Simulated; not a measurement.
# TaSe2, r2SCAN: a self-consistent calculation at fixed positions

Program: an electronic-structure code (development build), plane waves with its own PAW datasets. The cell is a crystal's, with a point defect. It was generated, and needn't be a real material.

## Input

Lengths are in Å, energies in eV and positions fractional. Keys for the starting density, mixing and convergence are left out.

```yaml
crystal:
  lattice:
    - [3.447664, -0.013788, 0.095156]
    - [-1.735773, 3.038734, -0.10219]
    - [0.258636, -0.1714, 9.573105]
  atoms:
    - { symbol: Ta, position: [0.326627, 0.671271, 0.495844] }
    - { symbol: Se, position: [0.026154, 0.991706, 0.31068] }
    - { symbol: Se, position: [0.036412, 0.007401, 0.697485] }
kpoints:
  mp_grid: { grid: [6, 6, 2], shift: [0.0, 0.0, 0.0] }
magnetization:
  spin_polarized: false
scf:
  occupations: { method: cold, width: 0.0129 }
  lower_state_search: "off"
hamiltonian:
  pseudopotentials: { kind: paw }
  xc: r2scan
basis:
  ecutwfc: 500
```

## Result

- Free energy: -20902.6211 eV per cell, -6967.5404 eV per atom (its zero depends on the PAW datasets)
- Energy extrapolated to zero smearing: -20902.6211 eV per cell
- Valence electrons: 45
- k-points at the start of the run: 40
- Spin: not polarised

Electrons near each atom are the smooth valence density's integral over a sphere (radii in Å: Ta 1.40, Se 1.40). The spheres may overlap, only waves up to 11 Å⁻¹ are summed, and the values aren't ionic charges.

| Atom | Electrons |
|---|---|
| Ta 1 | 10.93 |
| Se 2 | 15.07 |
| Se 3 | 14.97 |

Long-wave Fourier components of the smooth valence density, as the integral over the cell of the density times exp(-iG·r), in electrons:

| h k l | d, Å | Re | Im |
|---|---|---|---|
| 0 0 1 | 9.558 | -22.6 | -0.03 |
| 0 0 2 | 4.779 | -10.9 | 1.54 |
| 0 0 3 | 3.186 | 13.0 | -2.07 |
| 0 1 0 | 3.030 | 18.8 | 5.83 |
| 1 -1 0 | 3.002 | 17.7 | 1.07 |
| 1 0 0 | 2.986 | 18.3 | -9.95 |
| 1 -1 1 | 2.919 | -3.94 | -3.37 |
| 0 1 -1 | 2.919 | -5.64 | -5.81 |
| 1 0 1 | 2.874 | -3.91 | 7.00 |
| 0 1 1 | 2.859 | -3.36 | -5.15 |
| 1 0 -1 | 2.826 | -4.91 | 6.60 |
| 1 -1 -1 | 2.813 | -3.62 | -3.81 |
| 1 -1 2 | 2.620 | -17.6 | 8.00 |
| 0 1 -2 | 2.601 | -16.5 | 4.07 |

This state isn't known to be the ground state.
